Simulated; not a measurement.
# Br8Be4, a composed functional: a self-consistent calculation at fixed positions

Program: an electronic-structure code (development build), plane waves with its own PAW datasets. The cell is a slab in vacuum. It was generated, and needn't be a real material.

## Input

Lengths are in Å, energies in eV and positions fractional. Keys for the starting density, mixing and convergence are left out.

```yaml
crystal:
  lattice:
    - [6.211915, 0.0, 0.0]
    - [-2.272042, 4.778391, 0.0]
    - [0.0, 0.0, 19.237645]
  atoms:
    - { symbol: Br, position: [0.497426, 0.270771, 0.149837] }
    - { symbol: Br, position: [0.917584, 0.428653, 0.403876] }
    - { symbol: Br, position: [0.924544, 0.963139, 0.096558] }
    - { symbol: Br, position: [0.355344, 0.176485, 0.352007] }
    - { symbol: Br, position: [0.119926, 0.533897, 0.215217] }
    - { symbol: Br, position: [0.537994, 0.775111, 0.458238] }
    - { symbol: Br, position: [0.30752, 0.654904, 0.043535] }
    - { symbol: Br, position: [0.720199, 0.85462, 0.290716] }
    - { symbol: Be, position: [0.213143, 0.360563, 0.127099] }
    - { symbol: Be, position: [0.635232, 0.568883, 0.377723] }
    - { symbol: Be, position: [0.184621, 0.845354, 0.126408] }
    - { symbol: Be, position: [0.61829, 0.026355, 0.383087] }
kpoints:
  mp_grid: { grid: [3, 4, 1], shift: [0.5, 0.0, 0.0] }
magnetization:
  spin_polarized: false
scf:
  occupations: { method: fermi_dirac, width: 0.0411 }
  lower_state_search: "off"
hamiltonian:
  pseudopotentials: { kind: paw }
  xc: { exchange: { slater: 0.21, rpw86: 0.79 }, correlation: pbe }
basis:
  ecutwfc: 420
```

## Result

- Free energy: -22648.8253 eV per cell, -1887.4021 eV per atom (its zero depends on the PAW datasets)
- Energy extrapolated to zero smearing: -22648.8253 eV per cell
- Valence electrons: 64
- k-points at the start of the run: 7
- Spin: not polarised

Electrons near each atom are the smooth valence density's integral over a sphere (radii in Å: Br 1.40, Be 1.31). The spheres may overlap, only waves up to 11 Å⁻¹ are summed, and the values aren't ionic charges.

| Atom | Electrons |
|---|---|
| Br 1 | 6.18 |
| Br 2 | 6.17 |
| Br 3 | 6.21 |
| Br 4 | 6.20 |
| Br 5 | 6.15 |
| Br 6 | 6.31 |
| Br 7 | 6.18 |
| Br 8 | 6.16 |
| Be 9 | 2.55 |
| Be 10 | 2.38 |
| Be 11 | 2.22 |
| Be 12 | 2.73 |

Long-wave Fourier components of the smooth valence density, as its integral over the cell times exp(-iG·r), in electrons:

| h k l | d, Å | Re | Im |
|---|---|---|---|
| 0 0 1 | 19.238 | -0.45 | -41.2 |
| 0 0 2 | 9.619 | 0.47 | 0.36 |
| 0 0 3 | 6.412 | 0.00 | -18.7 |
| 1 0 0 | 5.610 | -4.43 | -1.97 |
| 1 0 1 | 5.386 | 4.41 | -7.53 |
| 1 0 -1 | 5.386 | 5.52 | -10.2 |
| 1 0 2 | 4.846 | -9.86 | -5.24 |
| 1 0 -2 | 4.846 | 4.54 | 2.95 |
| 0 0 4 | 4.809 | -9.64 | 0.11 |
| 1 -1 0 | 4.793 | -0.53 | 6.76 |
| 0 1 0 | 4.778 | -1.92 | 3.82 |
| 1 -1 1 | 4.651 | 3.68 | -1.07 |
| 1 -1 -1 | 4.651 | 0.86 | 0.38 |
| 0 1 1 | 4.638 | -0.20 | 1.67 |

This state isn't known to be the ground state.
